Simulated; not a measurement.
# Si4Ru2Pr2, r2SCAN: a self-consistent calculation at fixed positions

Program: an electronic-structure code (development build), plane waves with its own PAW datasets. The cell matches entry 1533079 of the Crystallography Open Database, at 0.977 times its volume per atom.

## Input

Lengths are in Å, energies in eV and positions fractional. Keys for the starting density, mixing and convergence are left out.

```yaml
crystal:
  lattice:
    - [4.43564897, 0.0, 0.0]
    - [0.0, 4.02393026, 0.0]
    - [-1.74545912, 0.0, 8.01883188]
  atoms:
    - { symbol: Si, position: [0.0336, 0.25, 0.0899] }
    - { symbol: Si, position: [0.9664, 0.75, 0.9101] }
    - { symbol: Ru, position: [0.1179, 0.25, 0.3877] }
    - { symbol: Ru, position: [0.8821, 0.75, 0.6123] }
    - { symbol: Pr, position: [0.4122, 0.25, 0.7988] }
    - { symbol: Pr, position: [0.5878, 0.75, 0.2012] }
    - { symbol: Si, position: [0.6697, 0.25, 0.4926] }
    - { symbol: Si, position: [0.3303, 0.75, 0.5074] }
kpoints:
  mp_grid: { grid: [4, 5, 3], shift: [0.0, 0.0, 0.5] }
magnetization:
  spin_polarized: false
scf:
  occupations: { method: fermi_dirac }
  lower_state_search: standard
hamiltonian:
  pseudopotentials: { kind: paw }
  xc: r2scan
basis:
  ecutwfc: 500
```

## Result

- Free energy: -28239.7128 eV per cell, -3529.9641 eV per atom (its zero depends on the PAW datasets)
- Energy extrapolated to zero smearing: -28239.4257 eV per cell
- Valence electrons: 74
- k-points at the start of the run: 21
- Spin: not polarised

Electrons near each atom are the smooth valence density's integral over a sphere (radii in Å: Si 1.40, Ru 1.40, Pr 1.40). The spheres may overlap, only waves up to 11 Å⁻¹ are summed, and the values aren't ionic charges.

| Atom | Electrons |
|---|---|
| Si 1 | 3.54 |
| Si 2 | 3.54 |
| Ru 3 | 15.63 |
| Ru 4 | 15.63 |
| Pr 5 | 10.43 |
| Pr 6 | 10.43 |
| Si 7 | 4.14 |
| Si 8 | 4.14 |

Long-wave Fourier components of the smooth valence density, as its integral over the cell times exp(-iG·r), in electrons:

| h k l | d, Å | Re | Im |
|---|---|---|---|
| 0 0 1 | 8.019 | -16.8 | 0.00 |
| 1 0 0 | 4.334 | 6.37 | 0.00 |
| 1 0 -1 | 4.205 | -9.49 | 0.00 |
| 0 0 2 | 4.009 | -3.38 | 0.00 |
| 0 1 1 | 3.596 | -3.23 | 0.00 |
| 0 1 -1 | 3.596 | 3.23 | 0.00 |
| 1 0 1 | 3.513 | -14.8 | 0.00 |
| 1 0 -2 | 3.316 | -6.05 | 0.00 |
| 1 1 0 | 2.949 | -17.1 | 0.00 |
| 1 -1 0 | 2.949 | 17.1 | 0.00 |
| 1 1 -1 | 2.907 | 24.5 | 0.00 |
| 1 -1 -1 | 2.907 | -24.5 | 0.00 |
| 0 1 2 | 2.840 | 22.5 | 0.00 |
| 0 1 -2 | 2.840 | -22.5 | 0.00 |

This state isn't known to be the ground state.
